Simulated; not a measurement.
# Cs2Cu4O8, a composed functional: a self-consistent calculation at fixed positions

Program: an electronic-structure code (development build), plane waves with its own PAW datasets. The cell is a known structure type with other elements put in, at an estimated volume. It was generated, and needn't be a real material.

## Input

Lengths are in Å, energies in eV and positions fractional. Keys for the starting density, mixing and convergence are left out.

```yaml
crystal:
  lattice:
    - [5.43200165, 0.0, 0.0]
    - [-2.71600082, 4.70425541, 0.0]
    - [0.0, 0.0, 9.12647066]
  atoms:
    - { symbol: Cs, position: [0.0, 0.0, 0.25] }
    - { symbol: Cs, position: [0.0, 0.0, 0.75] }
    - { symbol: Cu, position: [0.33333, 0.66667, 0.046] }
    - { symbol: Cu, position: [0.66667, 0.33333, 0.546] }
    - { symbol: Cu, position: [0.33333, 0.66667, 0.454] }
    - { symbol: Cu, position: [0.66667, 0.33333, 0.954] }
    - { symbol: O, position: [0.33333, 0.66667, 0.25] }
    - { symbol: O, position: [0.66667, 0.33333, 0.75] }
    - { symbol: O, position: [0.647, 0.0, 0.0] }
    - { symbol: O, position: [0.647, 0.647, 0.5] }
    - { symbol: O, position: [0.0, 0.647, 0.0] }
    - { symbol: O, position: [0.353, 0.0, 0.5] }
    - { symbol: O, position: [0.353, 0.353, 0.0] }
    - { symbol: O, position: [0.0, 0.353, 0.5] }
kpoints:
  mp_grid: { grid: [4, 4, 2], shift: [0.0, 0.0, 0.0] }
magnetization:
  spin_polarized: false
scf:
  occupations: { method: fermi_dirac, width: 0.0892 }
  lower_state_search: "off"
hamiltonian:
  pseudopotentials: { kind: paw }
  xc: { exchange: { pbe: 0.41, rpbe: 0.59 }, correlation: lda }
basis:
  ecutwfc: 420
```

## Result

- Free energy: -42718.3067 eV per cell, -3051.3076 eV per atom (its zero depends on the PAW datasets)
- Energy extrapolated to zero smearing: -42718.1589 eV per cell
- Valence electrons: 142
- k-points at the start of the run: 8
- Spin: not polarised

Electrons near each atom are the smooth valence density's integral over a sphere (radii in Å: Cs 1.40, Cu 1.40, O 0.95). The spheres may overlap, only waves up to 11 Å⁻¹ are summed, and the values aren't ionic charges.

| Atom | Electrons |
|---|---|
| Cs 1 | 6.77 |
| Cs 2 | 6.77 |
| Cu 3 | 19.80 |
| Cu 4 | 19.80 |
| Cu 5 | 19.80 |
| Cu 6 | 19.80 |
| O 7 | 5.57 |
| O 8 | 5.57 |
| O 9 | 5.63 |
| O 10 | 5.63 |
| O 11 | 5.63 |
| O 12 | 5.63 |
| O 13 | 5.63 |
| O 14 | 5.63 |

Long-wave Fourier components of the smooth valence density, as its integral over the cell times exp(-iG·r), in electrons:

| h k l | d, Å | Re | Im |
|---|---|---|---|
| 0 1 0 | 4.704 | -29.6 | 0.00 |
| 1 0 0 | 4.704 | -29.6 | 0.00 |
| 1 -1 0 | 4.704 | -29.6 | 0.00 |
| 0 0 2 | 4.563 | 65.7 | 0.00 |
| 0 1 1 | 4.181 | 25.0 | 0.00 |
| 0 1 -1 | 4.181 | -25.0 | 0.00 |
| 1 0 1 | 4.181 | -25.0 | 0.00 |
| 1 0 -1 | 4.181 | 25.0 | 0.00 |
| 1 -1 1 | 4.181 | 25.0 | 0.00 |
| 1 -1 -1 | 4.181 | -25.0 | 0.00 |
| 0 1 2 | 3.275 | -29.2 | 0.00 |
| 0 1 -2 | 3.275 | -29.2 | 0.00 |
| 1 0 2 | 3.275 | -29.2 | 0.00 |
| 1 0 -2 | 3.275 | -29.2 | 0.00 |

This state isn't known to be the ground state.
